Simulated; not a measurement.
# La2B4C4, PBE: a self-consistent calculation at fixed positions

Program: an electronic-structure code (development build), plane waves with its own PAW datasets. The cell matches entry 1526157 of the Crystallography Open Database, at 1.014 times its volume per atom.

## Input

Lengths are in Å, energies in eV and positions fractional. Keys for the starting density, mixing and convergence are left out.

```yaml
crystal:
  lattice:
    - [5.426162, 0.0, 0.0]
    - [0.0, 5.426162, 0.0]
    - [0.0, 0.0, 3.976406]
  atoms:
    - { symbol: La, position: [0.0, 0.0, 0.0] }
    - { symbol: La, position: [0.5, 0.5, 0.0] }
    - { symbol: B, position: [0.3613, 0.8613, 0.5] }
    - { symbol: B, position: [0.1387, 0.3613, 0.5] }
    - { symbol: B, position: [0.6387, 0.1387, 0.5] }
    - { symbol: B, position: [0.8613, 0.6387, 0.5] }
    - { symbol: C, position: [0.1601, 0.6601, 0.5] }
    - { symbol: C, position: [0.3399, 0.1601, 0.5] }
    - { symbol: C, position: [0.8399, 0.3399, 0.5] }
    - { symbol: C, position: [0.6601, 0.8399, 0.5] }
kpoints:
  mp_grid: { grid: [4, 4, 5], shift: [0.5, 0.5, 0.0] }
magnetization:
  spin_polarized: false
scf:
  occupations: { method: cold, width: 0.1418 }
  lower_state_search: "off"
hamiltonian:
  pseudopotentials: { kind: paw }
  xc: pbe
basis:
  ecutwfc: 420
```

## Result

- Free energy: -14131.9704 eV per cell, -1413.1970 eV per atom (its zero depends on the PAW datasets)
- Energy extrapolated to zero smearing: -14131.9723 eV per cell
- Valence electrons: 50
- k-points at the start of the run: 9
- Spin: not polarised

Electrons near each atom are the smooth valence density's integral over a sphere (radii in Å: La 1.40, B 1.15, C 1.06). The spheres may overlap, only waves up to 11 Å⁻¹ are summed, and the values aren't ionic charges.

| Atom | Electrons |
|---|---|
| La 1 | 8.29 |
| La 2 | 8.29 |
| B 3 | 3.69 |
| B 4 | 3.69 |
| B 5 | 3.69 |
| B 6 | 3.69 |
| C 7 | 4.24 |
| C 8 | 4.24 |
| C 9 | 4.24 |
| C 10 | 4.24 |

Long-wave Fourier components of the smooth valence density, as its integral over the cell times exp(-iG·r), in electrons:

| h k l | d, Å | Re | Im |
|---|---|---|---|
| 0 0 1 | 3.976 | -7.89 | 0.00 |
| 1 1 0 | 3.837 | 4.98 | 0.00 |
| 1 -1 0 | 3.837 | 4.98 | 0.00 |
| 1 1 1 | 2.761 | 11.4 | 0.00 |
| 1 1 -1 | 2.761 | 11.4 | 0.00 |
| 1 -1 1 | 2.761 | 11.4 | 0.00 |
| 1 -1 -1 | 2.761 | 11.4 | 0.00 |
| 0 2 0 | 2.713 | 1.92 | 0.00 |
| 2 0 0 | 2.713 | 1.92 | 0.00 |
| 1 2 0 | 2.427 | -2.87 | 0.00 |
| 1 -2 0 | 2.427 | 2.87 | 0.00 |
| 2 1 0 | 2.427 | 2.87 | 0.00 |
| 2 -1 0 | 2.427 | -2.87 | 0.00 |
| 0 2 1 | 2.241 | 7.58 | 0.00 |

This state isn't known to be the ground state.
